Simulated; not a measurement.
# EuAg4Sb2, PBE: a self-consistent calculation at fixed positions

Program: an electronic-structure code (development build), plane waves with its own PAW datasets. The cell is strained, with displaced atoms. It was generated, and needn't be a real material.

## Input

Lengths are in Å, energies in eV and positions fractional. Keys for the starting density, mixing and convergence are left out.

```yaml
crystal:
  lattice:
    - [2.365846, 4.155977, 0.041484]
    - [-2.352403, 4.148216, 0.079179]
    - [-0.07015, -2.646699, 7.929535]
  atoms:
    - { symbol: Eu, position: [0.017647, 0.943943, 0.960414] }
    - { symbol: Ag, position: [0.256436, 0.077196, 0.439447] }
    - { symbol: Ag, position: [0.819099, 0.850592, 0.558915] }
    - { symbol: Ag, position: [0.44691, 0.365439, 0.285825] }
    - { symbol: Ag, position: [0.588408, 0.462631, 0.694082] }
    - { symbol: Sb, position: [0.282259, 0.232948, 0.761633] }
    - { symbol: Sb, position: [0.748192, 0.739389, 0.235111] }
kpoints:
  mp_grid: { grid: [5, 5, 3], shift: [0.0, 0.0, 0.0] }
magnetization:
  spin_polarized: false
scf:
  occupations: { method: fermi_dirac }
  lower_state_search: "off"
hamiltonian:
  pseudopotentials: { kind: paw }
  xc: pbe
basis:
  ecutwfc: 420
```

## Result

- Free energy: -52091.0081 eV per cell, -7441.5726 eV per atom (its zero depends on the PAW datasets)
- Energy extrapolated to zero smearing: -52090.5452 eV per cell
- Valence electrons: 123
- k-points at the start of the run: 38
- Spin: not polarised

Electrons near each atom are the smooth valence density's integral over a sphere (radii in Å: Eu 1.40, Ag 1.40, Sb 1.40). The spheres may overlap, only waves up to 11 Å⁻¹ are summed, and the values aren't ionic charges.

| Atom | Electrons |
|---|---|
| Eu 1 | 14.74 |
| Ag 2 | 18.29 |
| Ag 3 | 18.34 |
| Ag 4 | 18.15 |
| Ag 5 | 18.22 |
| Sb 6 | 13.36 |
| Sb 7 | 13.27 |

Long-wave Fourier components of the smooth valence density, as its integral over the cell times exp(-iG·r), in electrons:

| h k l | d, Å | Re | Im |
|---|---|---|---|
| 0 0 1 | 7.966 | -26.0 | 2.99 |
| 1 1 -1 | 4.069 | 11.2 | -9.76 |
| 0 1 0 | 4.056 | 9.26 | -5.44 |
| 1 0 0 | 4.049 | -11.7 | 0.54 |
| 0 0 2 | 3.983 | -13.9 | 2.36 |
| 1 1 0 | 3.958 | -4.96 | 12.2 |
| 1 0 -1 | 3.884 | 14.1 | -6.54 |
| 0 1 -1 | 3.840 | -8.29 | 4.08 |
| 0 1 1 | 3.424 | 2.68 | 1.77 |
| 1 0 1 | 3.386 | 10.9 | 3.47 |
| 1 1 -2 | 3.362 | -2.72 | -4.71 |
| 1 1 1 | 3.181 | 19.7 | 10.3 |
| 1 0 -2 | 3.115 | 6.94 | -5.40 |
| 0 1 -2 | 3.067 | 24.0 | 5.55 |

This state isn't known to be the ground state.
